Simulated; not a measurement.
# RuIrLiO6Ag3, a composed functional: a self-consistent calculation at fixed positions

Program: an electronic-structure code (development build), plane waves with its own PAW datasets. The cell is a crystal's, with a point defect. It was generated, and needn't be a real material.

## Input

Lengths are in Å, energies in eV and positions fractional. Keys for the starting density, mixing and convergence are left out.

```yaml
crystal:
  lattice:
    - [2.530178, 4.381073, -0.079814]
    - [2.661516, -4.457034, 0.003348]
    - [1.848237, 0.032128, -6.427135]
  atoms:
    - { symbol: Ru, position: [0.347146, 0.664872, 0.992796] }
    - { symbol: Ir, position: [0.649582, 0.33388, 0.012368] }
    - { symbol: Li, position: [0.931951, 0.963952, 0.00916] }
    - { symbol: O, position: [0.404719, 0.402062, 0.847001] }
    - { symbol: O, position: [0.554326, 0.595599, 0.148645] }
    - { symbol: O, position: [0.698131, 0.050363, 0.805692] }
    - { symbol: O, position: [0.885648, 0.257512, 0.161467] }
    - { symbol: O, position: [0.271774, 0.928025, 0.15052] }
    - { symbol: O, position: [0.069101, 0.689708, 0.871211] }
    - { symbol: Ag, position: [0.83991, 0.185818, 0.506265] }
    - { symbol: Ag, position: [0.16831, 0.844182, 0.503476] }
    - { symbol: Ag, position: [0.513273, 0.545594, 0.523969] }
kpoints:
  mp_grid: { grid: [4, 4, 3], shift: [0.5, 0.0, 0.0] }
magnetization:
  spin_polarized: false
scf:
  occupations: { method: fermi_dirac }
  lower_state_search: "off"
hamiltonian:
  pseudopotentials: { kind: paw }
  xc: { exchange: r2scan, correlation: pbe }
total_charge: -2
basis:
  ecutwfc: 500
```

## Result

- Free energy: -44230.1808 eV per cell, -3685.8484 eV per atom (its zero depends on the PAW datasets)
- Energy extrapolated to zero smearing: -44230.0880 eV per cell
- Valence electrons: 131
- k-points at the start of the run: 24
- Spin: not polarised

Electrons near each atom are the smooth valence density's integral over a sphere (radii in Å: Ru 1.40, Ir 1.40, Li 1.40, O 0.95, Ag 1.40). The spheres may overlap, only waves up to 11 Å⁻¹ are summed, and the values aren't ionic charges.

| Atom | Electrons |
|---|---|
| Ru 1 | 17.05 |
| Ir 2 | 17.18 |
| Li 3 | 3.73 |
| O 4 | 5.93 |
| O 5 | 6.02 |
| O 6 | 5.82 |
| O 7 | 5.87 |
| O 8 | 5.81 |
| O 9 | 5.93 |
| Ag 10 | 18.39 |
| Ag 11 | 18.13 |
| Ag 12 | 18.20 |

Long-wave Fourier components of the smooth valence density, as its integral over the cell times exp(-iG·r), in electrons:

| h k l | d, Å | Re | Im |
|---|---|---|---|
| 0 0 1 | 6.398 | -1.15 | 3.05 |
| 1 -1 0 | 4.417 | -11.8 | 3.10 |
| 0 1 0 | 4.393 | -11.7 | 3.18 |
| 1 0 0 | 4.268 | -14.8 | 1.91 |
| 0 1 1 | 4.130 | -13.5 | -3.66 |
| 1 0 1 | 4.071 | -13.3 | -3.41 |
| 1 -1 1 | 3.668 | -10.1 | -1.01 |
| 1 -1 -1 | 3.603 | -5.35 | -4.37 |
| 0 1 -1 | 3.264 | -9.28 | 0.64 |
| 0 0 2 | 3.199 | 51.1 | -7.49 |
| 1 0 -1 | 3.189 | -11.9 | 0.62 |
| 0 1 2 | 2.958 | -11.4 | 5.39 |
| 1 0 2 | 2.954 | -2.35 | 3.14 |
| 1 -1 2 | 2.615 | -4.36 | -3.55 |

This state isn't known to be the ground state.
